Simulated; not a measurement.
# Cs4Sn2As4, r2SCAN: a self-consistent calculation at fixed positions

Program: an electronic-structure code (development build), plane waves with its own PAW datasets. The cell matches entry 1008524 of the Crystallography Open Database, at 1.014 times its volume per atom.

## Input

Lengths are in Å, energies in eV and positions fractional. Keys for the starting density, mixing and convergence are left out.

```yaml
crystal:
  lattice:
    - [0.0, 0.0, 6.985545]
    - [7.362803, -3.884598, 3.492772]
    - [7.362803, 3.884598, -3.492772]
  atoms:
    - { symbol: Cs, position: [0.34, 0.0129, 0.6929] }
    - { symbol: Cs, position: [0.66, 0.9871, 0.3071] }
    - { symbol: Cs, position: [0.16, 0.6929, 0.0129] }
    - { symbol: Cs, position: [0.84, 0.3071, 0.9871] }
    - { symbol: Sn, position: [0.25, 0.5, 0.5] }
    - { symbol: Sn, position: [0.75, 0.5, 0.5] }
    - { symbol: As, position: [0.3252, 0.773, 0.4234] }
    - { symbol: As, position: [0.6748, 0.227, 0.5766] }
    - { symbol: As, position: [0.1748, 0.4234, 0.773] }
    - { symbol: As, position: [0.8252, 0.5766, 0.227] }
kpoints:
  mp_grid: { grid: [4, 3, 3], shift: [0.0, 0.5, 0.5] }
magnetization:
  spin_polarized: false
scf:
  occupations: { method: cold, width: 0.2244 }
  lower_state_search: "off"
hamiltonian:
  pseudopotentials: { kind: paw }
  xc: r2scan
basis:
  ecutwfc: 500
```

## Result

- Free energy: -54285.1492 eV per cell, -5428.5149 eV per atom (its zero depends on the PAW datasets)
- Energy extrapolated to zero smearing: -54285.1492 eV per cell
- Valence electrons: 124
- k-points at the start of the run: 14
- Spin: not polarised

Electrons near each atom are the smooth valence density's integral over a sphere (radii in Å: Cs 1.40, Sn 1.40, As 1.40). The spheres may overlap, only waves up to 11 Å⁻¹ are summed, and the values aren't ionic charges.

| Atom | Electrons |
|---|---|
| Cs 1 | 6.69 |
| Cs 2 | 6.69 |
| Cs 3 | 6.69 |
| Cs 4 | 6.69 |
| Sn 5 | 12.29 |
| Sn 6 | 12.29 |
| As 7 | 14.06 |
| As 8 | 14.06 |
| As 9 | 14.06 |
| As 10 | 14.06 |

Long-wave Fourier components of the smooth valence density, as its integral over the cell times exp(-iG·r), in electrons:

| h k l | d, Å | Re | Im |
|---|---|---|---|
| 0 1 1 | 7.363 | 35.7 | 0.00 |
| 0 0 1 | 6.872 | -36.2 | 0.00 |
| 0 1 0 | 6.872 | -36.2 | 0.00 |
| 1 0 -2 | 4.245 | -25.0 | 0.00 |
| 1 1 1 | 4.245 | -25.0 | 0.00 |
| 1 -1 -1 | 4.245 | 25.0 | 0.00 |
| 1 2 0 | 4.245 | 25.0 | 0.00 |
| 0 1 2 | 4.150 | -23.6 | 0.00 |
| 0 2 1 | 4.150 | -23.6 | 0.00 |
| 0 1 -1 | 3.885 | -15.5 | 0.00 |
| 0 2 2 | 3.681 | -31.0 | 0.00 |
| 2 1 -1 | 3.493 | 42.3 | 0.00 |
| 0 0 2 | 3.436 | 11.0 | 0.00 |
| 0 2 0 | 3.436 | 11.0 | 0.00 |

This state isn't known to be the ground state.
